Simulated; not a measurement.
# Zn2P2Ca, r2SCAN: a self-consistent calculation at fixed positions

Program: an electronic-structure code (development build), plane waves with its own PAW datasets. The cell matches entry 7221217 of the Crystallography Open Database, at 1.019 times its volume per atom.

## Input

Lengths are in Å, energies in eV and positions fractional. Keys for the starting density, mixing and convergence are left out.

```yaml
crystal:
  lattice:
    - [4.06299707, 0.0, 0.0]
    - [-2.03149853, 3.51865809, 0.0]
    - [0.0, 0.0, 6.87831797]
  atoms:
    - { symbol: Zn, position: [0.3333, 0.6667, 0.6318] }
    - { symbol: Zn, position: [0.6667, 0.3333, 0.3682] }
    - { symbol: P, position: [0.3333, 0.6667, 0.2606] }
    - { symbol: P, position: [0.6667, 0.3333, 0.7394] }
    - { symbol: Ca, position: [0.0, 0.0, 0.0] }
kpoints:
  mp_grid: { grid: [5, 5, 3], shift: [0.0, 0.0, 0.5] }
magnetization:
  spin_polarized: false
scf:
  occupations: { method: fermi_dirac, width: 0.0265 }
  lower_state_search: "off"
hamiltonian:
  pseudopotentials: { kind: paw }
  xc: r2scan
basis:
  ecutwfc: 500
```

## Result

- Free energy: -9995.5141 eV per cell, -1999.1028 eV per atom (its zero depends on the PAW datasets)
- Energy extrapolated to zero smearing: -9995.5141 eV per cell
- Valence electrons: 44
- k-points at the start of the run: 24
- Spin: not polarised

Electrons near each atom are the smooth valence density's integral over a sphere (radii in Å: Zn 1.40, P 1.39, Ca 1.40). The spheres may overlap, only waves up to 11 Å⁻¹ are summed, and the values aren't ionic charges.

| Atom | Electrons |
|---|---|
| Zn 1 | 11.31 |
| Zn 2 | 11.31 |
| P 3 | 4.67 |
| P 4 | 4.67 |
| Ca 5 | 8.43 |

Long-wave Fourier components of the smooth valence density, as its integral over the cell times exp(-iG·r), in electrons:

| h k l | d, Å | Re | Im |
|---|---|---|---|
| 0 0 1 | 6.878 | -6.86 | 0.00 |
| 1 -1 0 | 3.519 | -5.30 | 0.00 |
| 0 1 0 | 3.519 | -5.29 | 0.00 |
| 1 0 0 | 3.519 | -5.29 | 0.00 |
| 0 0 2 | 3.439 | -0.09 | 0.00 |
| 1 -1 1 | 3.133 | 4.21 | 0.00 |
| 1 -1 -1 | 3.133 | 19.3 | 0.00 |
| 0 1 1 | 3.133 | 4.19 | 0.00 |
| 0 1 -1 | 3.133 | 19.2 | 0.00 |
| 1 0 1 | 3.133 | 19.2 | 0.00 |
| 1 0 -1 | 3.133 | 4.19 | 0.00 |
| 1 -1 2 | 2.459 | 19.0 | 0.00 |
| 1 -1 -2 | 2.459 | -6.38 | 0.00 |
| 0 1 2 | 2.459 | 19.0 | 0.00 |

This state isn't known to be the ground state.
